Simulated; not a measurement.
# S8Au2Si2, PBE: a self-consistent calculation at fixed positions

Program: an electronic-structure code (development build), plane waves with its own PAW datasets. The cell is a known structure type with other elements put in, then strained and with its atoms displaced. It was generated, and needn't be a real material.

## Input

Lengths are in Å, energies in eV and positions fractional. Keys for the starting density, mixing and convergence are left out.

```yaml
crystal:
  lattice:
    - [5.716413, 0.052404, 0.189786]
    - [1.316125, 6.778281, -0.212515]
    - [0.597633, 1.309234, 7.431671]
  atoms:
    - { symbol: S, position: [0.438833, 0.267317, 0.356453] }
    - { symbol: S, position: [0.566737, 0.775428, 0.678427] }
    - { symbol: S, position: [0.061967, 0.006186, 0.704227] }
    - { symbol: S, position: [0.945603, 0.989063, 0.295778] }
    - { symbol: S, position: [0.122223, 0.545384, 0.666974] }
    - { symbol: S, position: [0.852131, 0.496988, 0.317738] }
    - { symbol: Au, position: [0.996117, 0.967703, 0.001346] }
    - { symbol: Au, position: [0.545606, 0.480864, 0.49519] }
    - { symbol: S, position: [0.75658, 0.294297, 0.978702] }
    - { symbol: S, position: [0.299953, 0.687526, 0.985125] }
    - { symbol: Si, position: [0.759406, 0.254957, 0.202953] }
    - { symbol: Si, position: [0.28335, 0.778496, 0.771345] }
kpoints:
  mp_grid: { grid: [3, 3, 3], shift: [0.5, 0.0, 0.0] }
magnetization:
  spin_polarized: false
scf:
  occupations: { method: fermi_dirac }
  lower_state_search: "off"
hamiltonian:
  pseudopotentials: { kind: paw }
  xc: pbe
basis:
  ecutwfc: 420
```

## Result

- Free energy: -34776.0253 eV per cell, -2898.0021 eV per atom (its zero depends on the PAW datasets)
- Energy extrapolated to zero smearing: -34775.9111 eV per cell
- Valence electrons: 94
- k-points at the start of the run: 14
- Spin: not polarised

Electrons near each atom are the smooth valence density's integral over a sphere (radii in Å: S 1.32, Au 1.40, Si 1.40). The spheres may overlap, only waves up to 11 Å⁻¹ are summed, and the values aren't ionic charges.

| Atom | Electrons |
|---|---|
| S 1 | 5.63 |
| S 2 | 5.76 |
| S 3 | 5.76 |
| S 4 | 5.60 |
| S 5 | 5.15 |
| S 6 | 5.62 |
| Au 7 | 18.28 |
| Au 8 | 18.20 |
| S 9 | 5.86 |
| S 10 | 5.91 |
| Si 11 | 5.46 |
| Si 12 | 6.59 |

Long-wave Fourier components of the smooth valence density, as its integral over the cell times exp(-iG·r), in electrons:

| h k l | d, Å | Re | Im |
|---|---|---|---|
| 0 0 1 | 7.452 | -1.53 | 1.07 |
| 0 1 0 | 6.708 | -2.64 | 2.65 |
| 1 0 0 | 5.586 | 5.32 | 5.65 |
| 0 1 1 | 5.360 | 16.6 | 6.75 |
| 1 1 0 | 4.744 | 42.6 | -0.53 |
| 0 1 -1 | 4.680 | 40.8 | 2.74 |
| 1 0 1 | 4.664 | 38.3 | -3.60 |
| 1 1 1 | 4.347 | 14.1 | 2.82 |
| 1 0 -1 | 4.297 | 17.5 | -2.42 |
| 1 -1 0 | 3.950 | 20.6 | -7.46 |
| 1 1 -1 | 3.728 | 5.28 | 3.69 |
| 0 0 2 | 3.726 | 17.9 | 1.96 |
| 1 -1 -1 | 3.518 | 0.85 | 7.50 |
| 0 1 2 | 3.463 | 0.87 | -3.00 |

This state isn't known to be the ground state.
